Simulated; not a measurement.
# Ir2F6Se, PBE: a self-consistent calculation at fixed positions

Program: an electronic-structure code (development build), plane waves with its own PAW datasets. The cell is a crystal's, with a point defect. It was generated, and needn't be a real material.

## Input

Lengths are in Å, energies in eV and positions fractional. Keys for the starting density, mixing and convergence are left out.

```yaml
crystal:
  lattice:
    - [-0.001551, -3.089322, 4.476453]
    - [2.452892, -1.808484, -4.476157]
    - [3.461866, 1.805611, 4.472148]
  atoms:
    - { symbol: Ir, position: [0.007219, 0.033289, 0.989067] }
    - { symbol: Ir, position: [0.480037, 0.484639, 0.499971] }
    - { symbol: F, position: [0.413334, 0.960474, 0.778839] }
    - { symbol: F, position: [0.115569, 0.280582, 0.759262] }
    - { symbol: F, position: [0.802585, 0.596721, 0.730038] }
    - { symbol: F, position: [0.587692, 0.081551, 0.241426] }
    - { symbol: F, position: [0.897711, 0.750259, 0.244373] }
    - { symbol: F, position: [0.233809, 0.411046, 0.260506] }
    - { symbol: Se, position: [0.651919, 0.409325, 0.024874] }
kpoints:
  mp_grid: { grid: [4, 4, 4], shift: [0.5, 0.5, 0.0] }
magnetization:
  spin_polarized: false
scf:
  occupations: { method: fermi_dirac }
  lower_state_search: "off"
hamiltonian:
  pseudopotentials: { kind: paw }
  xc: pbe
basis:
  ecutwfc: 420
```

## Result

- Free energy: -34176.4800 eV per cell, -3797.3867 eV per atom (its zero depends on the PAW datasets)
- Energy extrapolated to zero smearing: -34176.3675 eV per cell
- Valence electrons: 92
- k-points at the start of the run: 32
- Spin: not polarised

Electrons near each atom are the smooth valence density's integral over a sphere (radii in Å: Ir 1.40, F 0.96, Se 1.40). The spheres may overlap, only waves up to 11 Å⁻¹ are summed, and the values aren't ionic charges.

| Atom | Electrons |
|---|---|
| Ir 1 | 15.71 |
| Ir 2 | 15.70 |
| F 3 | 6.64 |
| F 4 | 6.70 |
| F 5 | 6.66 |
| F 6 | 6.65 |
| F 7 | 6.66 |
| F 8 | 6.70 |
| Se 9 | 15.11 |

Long-wave Fourier components of the smooth valence density, as its integral over the cell times exp(-iG·r), in electrons:

| h k l | d, Å | Re | Im |
|---|---|---|---|
| 0 0 1 | 5.051 | 14.1 | -1.41 |
| 1 0 0 | 4.541 | -5.85 | 7.74 |
| 0 1 0 | 4.487 | -11.2 | -12.1 |
| 1 -1 1 | 4.475 | -0.04 | -11.2 |
| 0 1 -1 | 4.029 | 16.0 | -10.3 |
| 1 0 1 | 3.992 | 19.9 | 13.3 |
| 1 -1 0 | 3.986 | 23.9 | -11.5 |
| 1 0 -1 | 2.980 | 9.15 | 5.93 |
| 1 -1 2 | 2.945 | 14.4 | -6.99 |
| 0 1 1 | 2.935 | 12.3 | -5.19 |
| 1 1 0 | 2.738 | 6.52 | -1.30 |
| 2 -1 1 | 2.719 | 15.7 | 7.98 |
| 1 -2 1 | 2.707 | 9.73 | 9.69 |
| 0 1 -2 | 2.565 | -7.62 | -11.6 |

This state isn't known to be the ground state.
